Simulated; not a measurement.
# B16P15C, PBE: a self-consistent calculation at fixed positions

Program: an electronic-structure code (development build), plane waves with its own PAW datasets. The cell is a crystal's, with a point defect. It was generated, and needn't be a real material.

## Input

Lengths are in Å, energies in eV and positions fractional. Keys for the starting density, mixing and convergence are left out.

```yaml
crystal:
  lattice:
    - [-4.60393019, 4.60393019, 4.60393019]
    - [4.60393019, -4.60393019, 4.60393019]
    - [4.60393019, 4.60393019, -4.60393019]
  atoms:
    - { symbol: B, position: [0.0, 0.0, 0.004333411] }
    - { symbol: B, position: [0.0, 0.254333411, 0.75] }
    - { symbol: B, position: [0.0, 0.5, 0.5] }
    - { symbol: B, position: [0.0, 0.75, 0.25] }
    - { symbol: B, position: [0.254333411, 0.0, 0.75] }
    - { symbol: B, position: [0.25, 0.25, 0.5] }
    - { symbol: B, position: [0.25, 0.5, 0.25] }
    - { symbol: B, position: [0.25, 0.75, 0.0] }
    - { symbol: B, position: [0.5, 0.0, 0.5] }
    - { symbol: B, position: [0.5, 0.25, 0.25] }
    - { symbol: B, position: [0.5, 0.5, 0.0] }
    - { symbol: B, position: [0.5, 0.75, 0.75] }
    - { symbol: B, position: [0.75, 0.0, 0.25] }
    - { symbol: B, position: [0.75, 0.25, 0.0] }
    - { symbol: B, position: [0.75, 0.5, 0.75] }
    - { symbol: B, position: [0.745666589, 0.745666589, 0.495666589] }
    - { symbol: P, position: [0.25, 0.25, 0.25] }
    - { symbol: P, position: [0.25, 0.5, 0.0] }
    - { symbol: P, position: [0.25, 0.75, 0.75] }
    - { symbol: P, position: [0.25, 0.0, 0.5] }
    - { symbol: P, position: [0.5, 0.25, 0.0] }
    - { symbol: P, position: [0.5, 0.5, 0.75] }
    - { symbol: P, position: [0.5, 0.75, 0.5] }
    - { symbol: P, position: [0.5, 0.0, 0.25] }
    - { symbol: P, position: [0.75, 0.25, 0.75] }
    - { symbol: P, position: [0.75, 0.5, 0.5] }
    - { symbol: P, position: [0.75, 0.75, 0.25] }
    - { symbol: P, position: [0.75, 0.0, 0.0] }
    - { symbol: P, position: [0.0, 0.25, 0.5] }
    - { symbol: P, position: [0.0, 0.5, 0.25] }
    - { symbol: P, position: [0.0, 0.75, 0.0] }
    - { symbol: C, position: [0.0, 0.0, 0.75], spin: 1.0 }
kpoints:
  mp_grid: { grid: [3, 3, 3], shift: [0.5, 0.5, 0.5] }
magnetization:
  spin_polarized: true
scf:
  occupations: { method: fermi_dirac, width: 0.0932 }
hamiltonian:
  pseudopotentials: { kind: paw }
  xc: pbe
basis:
  ecutwfc: 420
```

## Result

- Free energy: -14089.3924 eV per cell, -440.2935 eV per atom (its zero depends on the PAW datasets)
- Energy extrapolated to zero smearing: -14089.3014 eV per cell
- Valence electrons: 127
- k-points at the start of the run: 4
- Spin: collinear, with every site's spin moment under 0.01 μB

Electrons near each atom are the smooth valence density's integral over a sphere (radii in Å: B 1.15, P 1.39, C 1.06). The spheres may overlap, only waves up to 11 Å⁻¹ are summed, and the values aren't ionic charges.

| Atom | Electrons |
|---|---|
| B 1 | 3.00 |
| B 2 | 3.00 |
| B 3 | 3.18 |
| B 4 | 3.18 |
| B 5 | 3.00 |
| B 6 | 3.18 |
| B 7 | 3.18 |
| B 8 | 3.18 |
| B 9 | 3.18 |
| B 10 | 3.18 |
| B 11 | 3.18 |
| B 12 | 3.18 |
| B 13 | 3.18 |
| B 14 | 3.18 |
| B 15 | 3.18 |
| B 16 | 3.00 |
| P 17 | 5.09 |
| P 18 | 5.09 |
| P 19 | 5.09 |
| P 20 | 5.09 |
| P 21 | 5.09 |
| P 22 | 5.09 |
| P 23 | 5.09 |
| P 24 | 5.09 |
| P 25 | 5.09 |
| P 26 | 5.09 |
| P 27 | 5.09 |
| P 28 | 5.09 |
| P 29 | 5.09 |
| P 30 | 5.09 |
| P 31 | 5.09 |
| C 32 | 3.38 |

Long-wave Fourier components of the smooth valence density, as its integral over the cell times exp(-iG·r), in electrons:

| h k l | d, Å | Re | Im |
|---|---|---|---|
| 0 0 1 | 6.511 | 0.00 | -0.52 |
| 0 1 0 | 6.511 | -0.52 | 0.00 |
| 0 1 -1 | 6.511 | 0.00 | 0.52 |
| 1 0 0 | 6.511 | -0.52 | 0.00 |
| 1 0 -1 | 6.511 | 0.00 | 0.52 |
| 1 -1 0 | 6.511 | -0.52 | 0.00 |
| 1 1 -1 | 4.604 | 0.00 | 0.21 |
| 1 -1 1 | 4.604 | 0.00 | -0.21 |
| 1 -1 -1 | 4.604 | 0.00 | 0.21 |
| 0 1 1 | 3.759 | 0.06 | 0.18 |
| 0 1 -2 | 3.759 | -0.18 | 0.06 |
| 0 2 -1 | 3.759 | 0.06 | -0.18 |
| 1 0 1 | 3.759 | 0.06 | 0.18 |
| 1 0 -2 | 3.759 | -0.18 | 0.06 |

This state isn't known to be the ground state.
